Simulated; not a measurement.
# Se4Br4Hg6, r2SCAN: a self-consistent calculation at fixed positions

Program: an electronic-structure code (development build), plane waves with its own PAW datasets. The cell is a known structure type with other elements put in, at an estimated volume. It was generated, and needn't be a real material.

## Input

Lengths are in Å, energies in eV and positions fractional. Keys for the starting density, mixing and convergence are left out.

```yaml
crystal:
  lattice:
    - [-4.619997, 4.619997, 4.619997]
    - [4.619997, -4.619997, 4.619997]
    - [4.619997, 4.619997, -4.619997]
  atoms:
    - { symbol: Se, position: [0.548, 0.548, 0.548] }
    - { symbol: Se, position: [0.5, 0.0, 0.952] }
    - { symbol: Se, position: [0.952, 0.5, 0.0] }
    - { symbol: Se, position: [0.0, 0.952, 0.5] }
    - { symbol: Br, position: [0.04, 0.04, 0.04] }
    - { symbol: Br, position: [0.5, 0.0, 0.46] }
    - { symbol: Br, position: [0.46, 0.5, 0.0] }
    - { symbol: Br, position: [0.0, 0.46, 0.5] }
    - { symbol: Hg, position: [0.25, 0.554, 0.304] }
    - { symbol: Hg, position: [0.75, 0.946, 0.196] }
    - { symbol: Hg, position: [0.304, 0.25, 0.554] }
    - { symbol: Hg, position: [0.196, 0.75, 0.946] }
    - { symbol: Hg, position: [0.554, 0.304, 0.25] }
    - { symbol: Hg, position: [0.946, 0.196, 0.75] }
kpoints:
  mp_grid: { grid: [3, 3, 3], shift: [0.0, 0.0, 0.0] }
magnetization:
  spin_polarized: false
scf:
  occupations: { method: gaussian, width: 0.033 }
  lower_state_search: "off"
hamiltonian:
  pseudopotentials: { kind: paw }
  xc: r2scan
basis:
  ecutwfc: 500
```

## Result

- Free energy: -116057.1001 eV per cell, -8289.7929 eV per atom (its zero depends on the PAW datasets)
- Energy extrapolated to zero smearing: -116057.1001 eV per cell
- Valence electrons: 212
- k-points at the start of the run: 4
- Spin: not polarised

Electrons near each atom are the smooth valence density's integral over a sphere (radii in Å: Se 1.40, Br 1.40, Hg 1.40). The spheres may overlap, only waves up to 11 Å⁻¹ are summed, and the values aren't ionic charges.

| Atom | Electrons |
|---|---|
| Se 1 | 15.00 |
| Se 2 | 15.00 |
| Se 3 | 15.00 |
| Se 4 | 15.00 |
| Br 5 | 6.08 |
| Br 6 | 6.08 |
| Br 7 | 6.08 |
| Br 8 | 6.08 |
| Hg 9 | 18.55 |
| Hg 10 | 18.55 |
| Hg 11 | 18.55 |
| Hg 12 | 18.55 |
| Hg 13 | 18.55 |
| Hg 14 | 18.55 |

Long-wave Fourier components of the smooth valence density, as its integral over the cell times exp(-iG·r), in electrons:

| h k l | d, Å | Re | Im |
|---|---|---|---|
| 0 0 1 | 6.534 | 0.00 | -16.0 |
| 0 1 0 | 6.534 | 0.00 | -16.0 |
| 0 1 -1 | 6.534 | 0.00 | 16.0 |
| 1 0 0 | 6.534 | 0.00 | -16.0 |
| 1 0 -1 | 6.534 | 0.00 | -16.0 |
| 1 -1 0 | 6.534 | 0.00 | 16.0 |
| 1 1 -1 | 4.620 | -57.0 | 0.00 |
| 1 -1 1 | 4.620 | -57.0 | 0.00 |
| 1 -1 -1 | 4.620 | -57.0 | 0.00 |
| 0 1 1 | 3.772 | 15.6 | 28.3 |
| 0 1 -2 | 3.772 | 15.6 | 28.3 |
| 1 0 1 | 3.772 | 15.6 | 28.3 |
| 1 0 -2 | 3.772 | -15.6 | -28.3 |
| 1 -2 0 | 3.772 | 15.6 | 28.3 |

This state isn't known to be the ground state.
